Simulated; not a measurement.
# Cu8Sr2S6, r2SCAN: a self-consistent calculation at fixed positions

Program: an electronic-structure code (development build), plane waves with its own PAW datasets. The cell is a slab in vacuum. It was generated, and needn't be a real material.

## Input

Lengths are in Å, energies in eV and positions fractional. Keys for the starting density, mixing and convergence are left out.

```yaml
crystal:
  lattice:
    - [9.244277, 0.0, 0.0]
    - [0.21308, -10.523285, 0.0]
    - [0.0, 0.0, 13.435385]
  atoms:
    - { symbol: Cu, position: [0.569519, 0.511836, 0.184178] }
    - { symbol: Cu, position: [0.085127, 0.992515, 0.113598] }
    - { symbol: Cu, position: [0.088942, 0.540786, 0.106154] }
    - { symbol: Cu, position: [0.534209, 0.042522, 0.183696] }
    - { symbol: Sr, position: [0.386661, 0.77979, 0.085807] }
    - { symbol: Sr, position: [0.239966, 0.277079, 0.190358] }
    - { symbol: S, position: [0.602254, 0.279266, 0.205852] }
    - { symbol: S, position: [0.042864, 0.767624, 0.070871] }
    - { symbol: S, position: [0.649501, 0.568105, 0.043951] }
    - { symbol: S, position: [0.294977, 0.055699, 0.023233] }
    - { symbol: S, position: [0.269238, 0.452952, 0.00412] }
    - { symbol: S, position: [0.638818, 0.958334, 0.042692] }
    - { symbol: Cu, position: [0.81584, 0.629495, 0.153524] }
    - { symbol: Cu, position: [0.807015, 0.144227, 0.138924] }
    - { symbol: Cu, position: [0.821822, 0.386973, 0.137605] }
    - { symbol: Cu, position: [0.823172, 0.880266, 0.149383] }
kpoints:
  mp_grid: { grid: [2, 2, 1], shift: [0.0, 0.5, 0.0] }
magnetization:
  spin_polarized: false
scf:
  occupations: { method: gaussian, width: 0.0429 }
  lower_state_search: "off"
hamiltonian:
  pseudopotentials: { kind: paw }
  xc: r2scan
basis:
  ecutwfc: 500
```

## Result

- Free energy: -65591.0669 eV per cell, -4099.4417 eV per atom (its zero depends on the PAW datasets)
- Energy extrapolated to zero smearing: -65591.0626 eV per cell
- Valence electrons: 208
- k-points at the start of the run: 2
- Spin: not polarised

Electrons near each atom are the smooth valence density's integral over a sphere (radii in Å: Cu 1.40, Sr 1.40, S 1.32). The spheres may overlap, only waves up to 11 Å⁻¹ are summed, and the values aren't ionic charges.

| Atom | Electrons |
|---|---|
| Cu 1 | 18.49 |
| Cu 2 | 18.21 |
| Cu 3 | 18.27 |
| Cu 4 | 18.20 |
| Sr 5 | 7.91 |
| Sr 6 | 7.90 |
| S 7 | 5.23 |
| S 8 | 5.17 |
| S 9 | 5.32 |
| S 10 | 5.09 |
| S 11 | 5.08 |
| S 12 | 5.19 |
| Cu 13 | 18.38 |
| Cu 14 | 18.09 |
| Cu 15 | 18.16 |
| Cu 16 | 18.23 |

Long-wave Fourier components of the smooth valence density, as its integral over the cell times exp(-iG·r), in electrons:

| h k l | d, Å | Re | Im |
|---|---|---|---|
| 0 0 1 | 13.435 | 131 | -142 |
| 0 1 0 | 10.523 | -1.88 | 1.61 |
| 1 0 0 | 9.242 | 12.5 | 44.9 |
| 0 1 1 | 8.285 | -4.56 | 9.87 |
| 0 1 -1 | 8.285 | 4.43 | 6.78 |
| 1 0 1 | 7.615 | 62.0 | 14.7 |
| 1 0 -1 | 7.615 | -26.2 | 24.9 |
| 1 1 0 | 7.015 | -2.52 | 4.72 |
| 1 -1 0 | 6.876 | -2.11 | -15.3 |
| 0 0 2 | 6.718 | -18.8 | -157 |
| 1 1 1 | 6.218 | 3.03 | 2.20 |
| 1 1 -1 | 6.218 | -4.08 | 0.60 |
| 1 -1 1 | 6.121 | -18.6 | -5.59 |
| 1 -1 -1 | 6.121 | 10.1 | -6.01 |

This state isn't known to be the ground state.
